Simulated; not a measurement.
# Au2Rb2Se2, r2SCAN: a self-consistent calculation at fixed positions

Program: an electronic-structure code (development build), plane waves with its own PAW datasets. The cell is a known structure type with other elements put in, at an estimated volume, with no exact symmetry. It was generated, and needn't be a real material.

## Input

Lengths are in Å, energies in eV and positions fractional. Keys for the starting density, mixing and convergence are left out.

```yaml
crystal:
  lattice:
    - [3.50485355, 4.02434624, 0.00063392]
    - [3.43712028, -3.96921382, 0.0533232]
    - [-0.05365459, 0.04264702, -6.78370398]
  atoms:
    - { symbol: Au, position: [0.004825, 0.99363, 0.993938] }
    - { symbol: Au, position: [0.980443, 0.001604, 0.494967] }
    - { symbol: Rb, position: [0.354072, 0.628878, 0.752953] }
    - { symbol: Rb, position: [0.629842, 0.368924, 0.234476] }
    - { symbol: Se, position: [0.815864, 0.208659, 0.757945] }
    - { symbol: Se, position: [0.19742, 0.797093, 0.236181] }
kpoints:
  mp_grid: { grid: [4, 4, 3], shift: [0.0, 0.0, 0.0] }
magnetization:
  spin_polarized: false
scf:
  occupations: { method: cold, width: 0.1456 }
  lower_state_search: "off"
hamiltonian:
  pseudopotentials: { kind: paw }
  xc: r2scan
basis:
  ecutwfc: 500
```

## Result

- Free energy: -43843.9064 eV per cell, -7307.3177 eV per atom (its zero depends on the PAW datasets)
- Energy extrapolated to zero smearing: -43843.9064 eV per cell
- Valence electrons: 88
- k-points at the start of the run: 26
- Spin: not polarised

Electrons near each atom are the smooth valence density's integral over a sphere (radii in Å: Au 1.40, Rb 1.40, Se 1.40). The spheres may overlap, only waves up to 11 Å⁻¹ are summed, and the values aren't ionic charges.

| Atom | Electrons |
|---|---|
| Au 1 | 18.13 |
| Au 2 | 18.00 |
| Rb 3 | 7.47 |
| Rb 4 | 7.46 |
| Se 5 | 15.42 |
| Se 6 | 15.34 |

Long-wave Fourier components of the smooth valence density, as the integral over the cell of the density times exp(-iG·r), in electrons:

| h k l | d, Å | Re | Im |
|---|---|---|---|
| 0 0 1 | 6.783 | 2.88 | 0.17 |
| 1 0 0 | 5.284 | 33.7 | 0.62 |
| 0 1 0 | 5.198 | 30.7 | 0.28 |
| 1 0 -1 | 4.175 | 15.5 | -3.94 |
| 0 1 -1 | 4.167 | -16.5 | 1.27 |
| 1 0 1 | 4.161 | -15.0 | -0.85 |
| 0 1 1 | 4.086 | 16.4 | 0.43 |
| 1 -1 0 | 3.996 | 6.80 | 1.32 |
| 1 1 0 | 3.470 | 59.2 | 0.77 |
| 1 -1 1 | 3.463 | -25.1 | -3.31 |
| 1 -1 -1 | 3.424 | 22.4 | -3.26 |
| 0 0 2 | 3.391 | -7.13 | 0.20 |
| 1 1 -1 | 3.109 | 0.40 | -1.26 |
| 1 1 1 | 3.070 | 3.74 | -1.27 |

This state isn't known to be the ground state.
